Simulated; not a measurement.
# Hg2Ca2I2, r2SCAN: a self-consistent calculation at fixed positions

Program: an electronic-structure code (development build), plane waves with its own PAW datasets. The cell is a known structure type with other elements put in, at an estimated volume. It was generated, and needn't be a real material.

## Input

Lengths are in Å, energies in eV and positions fractional. Keys for the starting density, mixing and convergence are left out.

```yaml
crystal:
  lattice:
    - [5.134992, 0.0, 0.0]
    - [-2.567496, 4.447035, 0.0]
    - [0.0, 0.0, 7.70615]
  atoms:
    - { symbol: Hg, position: [0.3333, 0.6667, 0.25] }
    - { symbol: Hg, position: [0.6666, 0.3333, 0.75] }
    - { symbol: Ca, position: [0.0, 0.0, 0.0] }
    - { symbol: Ca, position: [0.0, 0.0, 0.5] }
    - { symbol: I, position: [0.3333, 0.6667, 0.75] }
    - { symbol: I, position: [0.6666, 0.3333, 0.25] }
kpoints:
  mp_grid: { grid: [4, 4, 3], shift: [0.0, 0.0, 0.5] }
magnetization:
  spin_polarized: false
scf:
  occupations: { method: fermi_dirac, width: 0.0949 }
  lower_state_search: "off"
hamiltonian:
  pseudopotentials: { kind: paw }
  xc: r2scan
basis:
  ecutwfc: 500
```

## Result

- Free energy: -46356.8280 eV per cell, -7726.1380 eV per atom (its zero depends on the PAW datasets)
- Energy extrapolated to zero smearing: -46356.7706 eV per cell
- Valence electrons: 94
- k-points at the start of the run: 14
- Spin: not polarised

Electrons near each atom are the smooth valence density's integral over a sphere (radii in Å: Hg 1.40, Ca 1.40, I 1.40). The spheres may overlap, only waves up to 11 Å⁻¹ are summed, and the values aren't ionic charges.

| Atom | Electrons |
|---|---|
| Hg 1 | 18.70 |
| Hg 2 | 18.70 |
| Ca 3 | 8.32 |
| Ca 4 | 8.32 |
| I 5 | 15.12 |
| I 6 | 15.12 |

Long-wave Fourier components of the smooth valence density, as its integral over the cell times exp(-iG·r), in electrons:

| h k l | d, Å | Re | Im |
|---|---|---|---|
| 0 1 0 | 4.447 | -14.7 | 0.00 |
| 1 0 0 | 4.447 | -14.8 | -0.01 |
| 1 -1 0 | 4.447 | -14.8 | -0.01 |
| 0 0 2 | 3.853 | -40.8 | 0.00 |
| 0 1 1 | 3.852 | 4.82 | 0.00 |
| 0 1 -1 | 3.852 | -4.82 | 0.00 |
| 1 0 1 | 3.852 | -4.82 | 0.00 |
| 1 0 -1 | 3.852 | 4.82 | 0.00 |
| 1 -1 1 | 3.852 | 4.82 | 0.00 |
| 1 -1 -1 | 3.852 | -4.82 | 0.00 |
| 0 1 2 | 2.912 | 32.8 | 0.00 |
| 0 1 -2 | 2.912 | 32.8 | 0.00 |
| 1 0 2 | 2.912 | 32.8 | 0.01 |
| 1 0 -2 | 2.912 | 32.8 | 0.01 |

This state isn't known to be the ground state.
